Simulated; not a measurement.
# S4Cs2Pt3, PBE: a self-consistent calculation at fixed positions

Program: an electronic-structure code (development build), plane waves with its own PAW datasets. The cell is a known structure type with other elements put in, at an estimated volume. It was generated, and needn't be a real material.

## Input

Lengths are in Å, energies in eV and positions fractional. Keys for the starting density, mixing and convergence are left out.

```yaml
crystal:
  lattice:
    - [3.17426, 0.0, 5.371662]
    - [3.175525, -7.094957, 0.0]
    - [3.17679, 0.0, -5.371662]
  atoms:
    - { symbol: S, position: [0.557, 0.214, 0.22] }
    - { symbol: S, position: [0.229, 0.214, 0.566] }
    - { symbol: S, position: [0.443, 0.786, 0.78] }
    - { symbol: S, position: [0.771, 0.786, 0.434] }
    - { symbol: Cs, position: [0.163, 0.674, 0.163] }
    - { symbol: Cs, position: [0.837, 0.326, 0.837] }
    - { symbol: Pt, position: [0.5, 0.0, 0.5] }
    - { symbol: Pt, position: [0.0, 0.0, 0.5] }
    - { symbol: Pt, position: [0.5, 0.0, 0.0] }
kpoints:
  mp_grid: { grid: [4, 3, 4], shift: [0.5, 0.5, 0.5] }
magnetization:
  spin_polarized: false
scf:
  occupations: { method: methfessel_paxton, width: 0.1015 }
  lower_state_search: "off"
hamiltonian:
  pseudopotentials: { kind: paw }
  xc: pbe
basis:
  ecutwfc: 420
```

## Result

- Free energy: -52525.5335 eV per cell, -5836.1704 eV per atom (its zero depends on the PAW datasets)
- Energy extrapolated to zero smearing: -52525.5335 eV per cell
- Valence electrons: 96
- k-points at the start of the run: 24
- Spin: not polarised

Electrons near each atom are the smooth valence density's integral over a sphere (radii in Å: S 1.32, Cs 1.40, Pt 1.40). The spheres may overlap, only waves up to 11 Å⁻¹ are summed, and the values aren't ionic charges.

| Atom | Electrons |
|---|---|
| S 1 | 5.51 |
| S 2 | 5.51 |
| S 3 | 5.51 |
| S 4 | 5.51 |
| Cs 5 | 6.69 |
| Cs 6 | 6.69 |
| Pt 7 | 17.18 |
| Pt 8 | 17.12 |
| Pt 9 | 17.22 |

Long-wave Fourier components of the smooth valence density, as the integral over the cell of the density times exp(-iG·r), in electrons:

| h k l | d, Å | Re | Im |
|---|---|---|---|
| 0 1 0 | 7.095 | 47.2 | 0.00 |
| 1 0 -1 | 5.372 | -12.7 | 0.00 |
| 0 0 1 | 5.102 | -15.4 | 0.00 |
| 0 1 1 | 5.102 | -15.4 | 0.00 |
| 1 0 0 | 5.101 | -16.1 | 0.00 |
| 1 1 0 | 5.101 | -16.1 | 0.00 |
| 1 1 -1 | 4.283 | -20.2 | 0.00 |
| 1 -1 -1 | 4.283 | -20.2 | 0.00 |
| 0 1 -1 | 3.577 | -17.7 | 0.00 |
| 0 2 1 | 3.577 | -17.7 | 0.00 |
| 1 2 0 | 3.577 | -17.4 | 0.00 |
| 1 -1 0 | 3.577 | -17.4 | 0.00 |
| 0 2 0 | 3.547 | 20.7 | 0.00 |
| 1 1 1 | 3.175 | 6.51 | 0.00 |

This state isn't known to be the ground state.
